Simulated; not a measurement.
# Be10Au2, a composed functional: a self-consistent calculation at fixed positions

Program: an electronic-structure code (development build), plane waves with its own PAW datasets. The cell is a slab in vacuum. It was generated, and needn't be a real material.

## Input

Lengths are in Å, energies in eV and positions fractional. Keys for the starting density, mixing and convergence are left out.

```yaml
crystal:
  lattice:
    - [4.335313, 0.0, 0.0]
    - [0.035599, 6.132756, 0.0]
    - [0.0, 0.0, 20.42074523]
  atoms:
    - { symbol: Be, position: [0.374269, 0.742047, 0.41657156] }
    - { symbol: Be, position: [0.901078, 0.259834, 0.52799741] }
    - { symbol: Be, position: [0.142356, 0.491087, 0.47932754] }
    - { symbol: Be, position: [0.631574, 0.023101, 0.58375662] }
    - { symbol: Be, position: [0.864937, 0.748132, 0.41881922] }
    - { symbol: Be, position: [0.389232, 0.257901, 0.5233847] }
    - { symbol: Be, position: [0.618906, 0.018478, 0.47471814] }
    - { symbol: Be, position: [0.160084, 0.510316, 0.58341191] }
    - { symbol: Au, position: [0.130333, 0.118967, 0.42197537] }
    - { symbol: Au, position: [0.629225, 0.637307, 0.53267046] }
    - { symbol: Be, position: [0.618558, 0.37945, 0.41624338] }
    - { symbol: Be, position: [0.138672, 0.87776, 0.52991771] }
kpoints:
  mp_grid: { grid: [4, 3, 1], shift: [0.0, 0.5, 0.0] }
magnetization:
  spin_polarized: false
scf:
  occupations: { method: fermi_dirac }
  lower_state_search: "off"
hamiltonian:
  pseudopotentials: { kind: paw }
  xc:
    exchange: { pbe: { weight: 1.0, kappa: 0.994, mu: 0.1692 } }
    correlation: pbe
efield:
  axis: 3
  dipole_correction: true
  amplitude: -0.112
basis:
  ecutwfc: 420
```

## Result

- Free energy: -27051.7494 eV per cell, -2254.3125 eV per atom (its zero depends on the PAW datasets)
- Energy extrapolated to zero smearing: -27051.6918 eV per cell
- Valence electrons: 58
- k-points at the start of the run: 7
- Spin: not polarised

Electrons near each atom are the smooth valence density's integral over a sphere (radii in Å: Be 1.31, Au 1.40). The spheres may overlap, only waves up to 11 Å⁻¹ are summed, and the values aren't ionic charges.

| Atom | Electrons |
|---|---|
| Be 1 | 1.85 |
| Be 2 | 2.22 |
| Be 3 | 2.25 |
| Be 4 | 1.58 |
| Be 5 | 1.84 |
| Be 6 | 2.37 |
| Be 7 | 2.17 |
| Be 8 | 1.69 |
| Au 9 | 17.89 |
| Au 10 | 17.95 |
| Be 11 | 1.48 |
| Be 12 | 1.66 |

Long-wave Fourier components of the smooth valence density, as its integral over the cell times exp(-iG·r), in electrons:

| h k l | d, Å | Re | Im |
|---|---|---|---|
| 0 0 1 | 20.421 | -53.0 | -5.54 |
| 0 0 2 | 10.210 | 39.8 | 8.58 |
| 0 0 3 | 6.807 | -22.9 | -7.70 |
| 0 1 0 | 6.133 | 1.11 | 0.95 |
| 0 1 1 | 5.874 | -6.64 | -9.02 |
| 0 1 -1 | 5.874 | 6.60 | 5.47 |
| 0 1 2 | 5.257 | 8.97 | 16.8 |
| 0 1 -2 | 5.257 | -14.7 | -8.87 |
| 0 0 4 | 5.105 | 7.07 | 3.13 |
| 0 1 3 | 4.556 | -8.17 | -22.4 |
| 0 1 -3 | 4.556 | 21.1 | 8.91 |
| 1 0 0 | 4.335 | -0.45 | -0.43 |
| 1 0 1 | 4.241 | -5.40 | -6.80 |
| 1 0 -1 | 4.241 | 7.98 | 5.74 |

This state isn't known to be the ground state.
